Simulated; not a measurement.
# Ir, ωPBEh: a self-consistent calculation at fixed positions

Program: an electronic-structure code (development build), plane waves with its own PAW datasets. The cell is a known structure type with other elements put in, at an estimated volume. It was generated, and needn't be a real material.

## Input

Lengths are in Å, energies in eV and positions fractional. Keys for the starting density, mixing and convergence are left out.

```yaml
crystal:
  lattice:
    - [0.0, 1.937917, 1.937917]
    - [1.937917, 0.0, 1.937917]
    - [1.937917, 1.937917, 0.0]
  atoms:
    - { symbol: Ir, position: [0.0, 0.0, 0.0] }
kpoints:
  mp_grid: { grid: [5, 5, 5], shift: [0, 0, 0] }
magnetization:
  spin_polarized: false
scf:
  occupations: { method: methfessel_paxton, width: 0.0283 }
hamiltonian:
  pseudopotentials: { kind: paw }
  xc: wpbeh
basis:
  ecutwfc: 420
```

## Result

The hybrid ran on the mesh above. Its free energy and density were then corrected to a 8×8×8 mesh, by adding the change that a PBE run showed between the two meshes.

- Free energy: -11925.8462 eV per cell, -11925.8462 eV per atom (its zero depends on the PAW datasets)
- Valence electrons: 17
- k-points at the start of the run: 10
- Spin: not polarised

Electrons near each atom are the smooth valence density's integral over a sphere (radii in Å: Ir 1.40). The spheres may overlap, only waves up to 11 Å⁻¹ are summed, and the values aren't ionic charges.

| Atom | Electrons |
|---|---|
| Ir 1 | 16.12 |

Long-wave Fourier components of the smooth valence density, as its integral over the cell times exp(-iG·r), in electrons:

| h k l | d, Å | Re | Im |
|---|---|---|---|
| 1 1 1 | 2.238 | 6.81 | 0.00 |
| 0 0 1 | 2.238 | 6.81 | 0.00 |
| 0 1 0 | 2.238 | 6.81 | 0.00 |
| 1 0 0 | 2.238 | 6.81 | 0.00 |
| 0 1 1 | 1.938 | 5.34 | 0.00 |
| 1 0 1 | 1.938 | 5.34 | 0.00 |
| 1 1 0 | 1.938 | 5.34 | 0.00 |
| 0 1 -1 | 1.370 | 2.15 | 0.00 |
| 1 0 -1 | 1.370 | 2.15 | 0.00 |
| 1 1 2 | 1.370 | 2.15 | 0.00 |
| 1 2 1 | 1.370 | 2.15 | 0.00 |
| 1 -1 0 | 1.370 | 2.15 | 0.00 |
| 2 1 1 | 1.370 | 2.15 | 0.00 |
| 0 1 2 | 1.169 | 1.08 | 0.00 |

A later search on this cell and these settings reached a lower state, so the state above isn't the ground state.
